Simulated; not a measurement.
# Ce4Pd4Pb2, PBE: a self-consistent calculation at fixed positions

Program: an electronic-structure code (development build), plane waves with its own PAW datasets. The cell is strained, with displaced atoms. It was generated, and needn't be a real material.

## Input

Lengths are in Å, energies in eV and positions fractional. Keys for the starting density, mixing and convergence are left out.

```yaml
crystal:
  lattice:
    - [7.968145, -0.001918, 0.003427]
    - [-0.001918, 7.97352, -0.00135]
    - [0.001675, -0.00066, 3.89572]
  atoms:
    - { symbol: Ce, position: [0.200373, 0.674852, 0.491801] }
    - { symbol: Ce, position: [0.309009, 0.1807, 0.542599] }
    - { symbol: Ce, position: [0.797622, 0.331272, 0.499768] }
    - { symbol: Ce, position: [0.690446, 0.821852, 0.457736] }
    - { symbol: Pd, position: [0.35566, 0.868094, 0.061787] }
    - { symbol: Pd, position: [0.132443, 0.36466, 0.990155] }
    - { symbol: Pd, position: [0.643201, 0.126532, 0.018969] }
    - { symbol: Pd, position: [0.880243, 0.601552, 0.973126] }
    - { symbol: Pb, position: [0.026069, 0.01321, 0.984887] }
    - { symbol: Pb, position: [0.500399, 0.513396, 0.036308] }
kpoints:
  mp_grid: { grid: [3, 3, 5], shift: [0.5, 0.0, 0.0] }
magnetization:
  spin_polarized: false
scf:
  occupations: { method: fermi_dirac }
  lower_state_search: "off"
hamiltonian:
  pseudopotentials: { kind: paw }
  xc: pbe
basis:
  ecutwfc: 420
```

## Result

- Free energy: -78013.3293 eV per cell, -7801.3329 eV per atom (its zero depends on the PAW datasets)
- Energy extrapolated to zero smearing: -78012.8978 eV per cell
- Valence electrons: 148
- k-points at the start of the run: 23
- Spin: not polarised

Electrons near each atom are the smooth valence density's integral over a sphere (radii in Å: Ce 1.40, Pd 1.40, Pb 1.40). The spheres may overlap, only waves up to 11 Å⁻¹ are summed, and the values aren't ionic charges.

| Atom | Electrons |
|---|---|
| Ce 1 | 9.40 |
| Ce 2 | 9.38 |
| Ce 3 | 9.37 |
| Ce 4 | 9.30 |
| Pd 5 | 17.38 |
| Pd 6 | 17.35 |
| Pd 7 | 17.30 |
| Pd 8 | 17.30 |
| Pb 9 | 12.11 |
| Pb 10 | 12.12 |

Long-wave Fourier components of the smooth valence density, as its integral over the cell times exp(-iG·r), in electrons:

| h k l | d, Å | Re | Im |
|---|---|---|---|
| 0 1 0 | 7.973 | -2.36 | -2.11 |
| 1 0 0 | 7.968 | 1.33 | -3.02 |
| 1 -1 0 | 5.638 | -14.9 | 0.24 |
| 1 1 0 | 5.635 | -9.67 | -5.85 |
| 0 2 0 | 3.987 | 3.79 | -2.39 |
| 2 0 0 | 3.984 | -9.14 | -3.32 |
| 0 0 1 | 3.896 | 46.8 | -5.29 |
| 1 -2 0 | 3.566 | -17.6 | 4.01 |
| 1 2 0 | 3.565 | 23.9 | 3.40 |
| 2 -1 0 | 3.565 | 19.6 | -6.53 |
| 2 1 0 | 3.563 | -27.1 | -3.81 |
| 1 0 1 | 3.501 | 2.44 | 7.29 |
| 0 1 -1 | 3.501 | -5.95 | 1.27 |
| 0 1 1 | 3.500 | 4.25 | -6.36 |

This state isn't known to be the ground state.
